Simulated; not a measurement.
# BrSmBi2O4, r2SCAN: a self-consistent calculation at fixed positions

Program: an electronic-structure code (development build), plane waves with its own PAW datasets. The cell is disordered. It was generated, and needn't be a real material.

## Input

Lengths are in Å, energies in eV and positions fractional. Keys for the starting density, mixing and convergence are left out.

```yaml
crystal:
  lattice:
    - [5.283331, -0.014137, 0.189474]
    - [0.191717, 5.107907, -0.693387]
    - [0.145796, 0.142474, 5.86237]
  atoms:
    - { symbol: Br, position: [0.672618, 0.416319, 0.990146] }
    - { symbol: Sm, position: [0.2866, 0.871612, 0.32911] }
    - { symbol: Bi, position: [0.78291, 0.505829, 0.481896] }
    - { symbol: Bi, position: [0.821127, 0.906848, 0.968382] }
    - { symbol: O, position: [0.80884, 0.036495, 0.569552] }
    - { symbol: O, position: [0.483092, 0.214779, 0.678777] }
    - { symbol: O, position: [0.126128, 0.188912, 0.776706] }
    - { symbol: O, position: [0.325643, 0.557556, 0.804838] }
kpoints:
  mp_grid: { grid: [4, 4, 3], shift: [0.5, 0.5, 0.5] }
magnetization:
  spin_polarized: false
scf:
  occupations: { method: fermi_dirac, width: 0.0579 }
  lower_state_search: standard
hamiltonian:
  pseudopotentials: { kind: paw }
  xc: r2scan
basis:
  ecutwfc: 500
```

## Result

- Free energy: -38128.8871 eV per cell, -4766.1109 eV per atom (its zero depends on the PAW datasets)
- Energy extrapolated to zero smearing: -38128.8462 eV per cell
- Valence electrons: 77
- k-points at the start of the run: 24
- Spin: not polarised

Electrons near each atom are the smooth valence density's integral over a sphere (radii in Å: Br 1.40, Sm 1.40, Bi 1.40, O 0.95). The spheres may overlap, only waves up to 11 Å⁻¹ are summed, and the values aren't ionic charges.

| Atom | Electrons |
|---|---|
| Br 1 | 6.22 |
| Sm 2 | 13.54 |
| Bi 3 | 12.65 |
| Bi 4 | 12.75 |
| O 5 | 5.45 |
| O 6 | 5.36 |
| O 7 | 5.34 |
| O 8 | 5.34 |

Long-wave Fourier components of the smooth valence density, as its integral over the cell times exp(-iG·r), in electrons:

| h k l | d, Å | Re | Im |
|---|---|---|---|
| 0 0 1 | 5.819 | -5.52 | 8.20 |
| 1 0 0 | 5.274 | 0.20 | 10.2 |
| 0 1 0 | 5.124 | 5.61 | 3.64 |
| 0 1 -1 | 4.077 | -9.10 | 5.75 |
| 1 0 1 | 4.039 | -1.87 | 1.88 |
| 1 0 -1 | 3.788 | 5.15 | 1.13 |
| 1 1 0 | 3.744 | 8.23 | -3.07 |
| 0 1 1 | 3.649 | 17.5 | -1.01 |
| 1 -1 0 | 3.610 | 2.72 | -6.34 |
| 1 -1 1 | 3.251 | 2.95 | 24.3 |
| 1 1 -1 | 3.201 | 13.6 | 16.3 |
| 1 1 1 | 3.099 | -12.9 | 9.72 |
| 1 -1 -1 | 2.912 | 20.4 | -1.61 |
| 0 0 2 | 2.909 | 5.42 | 9.47 |

This state isn't known to be the ground state.
